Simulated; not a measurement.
# CsEuCl3, r2SCAN: a self-consistent calculation at fixed positions

Program: an electronic-structure code (development build), plane waves with its own PAW datasets. The cell is strained, with displaced atoms. It was generated, and needn't be a real material.

## Input

Lengths are in Å, energies in eV and positions fractional. Keys for the starting density, mixing and convergence are left out.

```yaml
crystal:
  lattice:
    - [5.524274, 0.003727, -0.000992]
    - [0.003727, 5.525219, 0.030069]
    - [-0.000997, 0.030236, 5.514007]
  atoms:
    - { symbol: Cs, position: [0.94637, 0.991327, 0.999491] }
    - { symbol: Eu, position: [0.479496, 0.536418, 0.531591] }
    - { symbol: Cl, position: [0.45898, 0.503099, 0.988706] }
    - { symbol: Cl, position: [0.967503, 0.529045, 0.485592] }
    - { symbol: Cl, position: [0.500135, 0.980801, 0.502403] }
kpoints:
  mp_grid: { grid: [3, 3, 3], shift: [0.0, 0.0, 0.5] }
magnetization:
  spin_polarized: false
scf:
  occupations: { method: cold, width: 0.0291 }
hamiltonian:
  pseudopotentials: { kind: paw }
  xc: r2scan
basis:
  ecutwfc: 500
```

## Result

- Free energy: -17721.0219 eV per cell, -3544.2044 eV per atom (its zero depends on the PAW datasets)
- Energy extrapolated to zero smearing: -17721.0204 eV per cell
- Valence electrons: 47
- k-points at the start of the run: 14
- Spin: not polarised

Electrons near each atom are the smooth valence density's integral over a sphere (radii in Å: Cs 1.40, Eu 1.40, Cl 1.28). The spheres may overlap, only waves up to 11 Å⁻¹ are summed, and the values aren't ionic charges.

| Atom | Electrons |
|---|---|
| Cs 1 | 6.67 |
| Eu 2 | 14.95 |
| Cl 3 | 6.29 |
| Cl 4 | 6.27 |
| Cl 5 | 6.31 |

Long-wave Fourier components of the smooth valence density, as its integral over the cell times exp(-iG·r), in electrons:

| h k l | d, Å | Re | Im |
|---|---|---|---|
| 0 1 0 | 5.525 | -13.1 | 5.39 |
| 1 0 0 | 5.524 | -13.6 | -0.02 |
| 0 0 1 | 5.514 | -13.2 | 2.74 |
| 0 1 1 | 3.924 | 10.5 | -5.88 |
| 1 1 0 | 3.909 | 11.0 | 0.96 |
| 1 -1 0 | 3.904 | 10.8 | 5.50 |
| 1 0 -1 | 3.903 | 10.8 | 3.93 |
| 1 0 1 | 3.902 | 11.7 | -2.35 |
| 0 1 -1 | 3.882 | 11.4 | -1.63 |
| 1 1 1 | 3.200 | 4.64 | 6.39 |
| 1 -1 -1 | 3.198 | 5.82 | -3.04 |
| 1 1 -1 | 3.178 | 4.30 | 1.15 |
| 1 -1 1 | 3.174 | 3.87 | 1.85 |
| 0 2 0 | 2.763 | 19.7 | -4.19 |

This state isn't known to be the ground state.
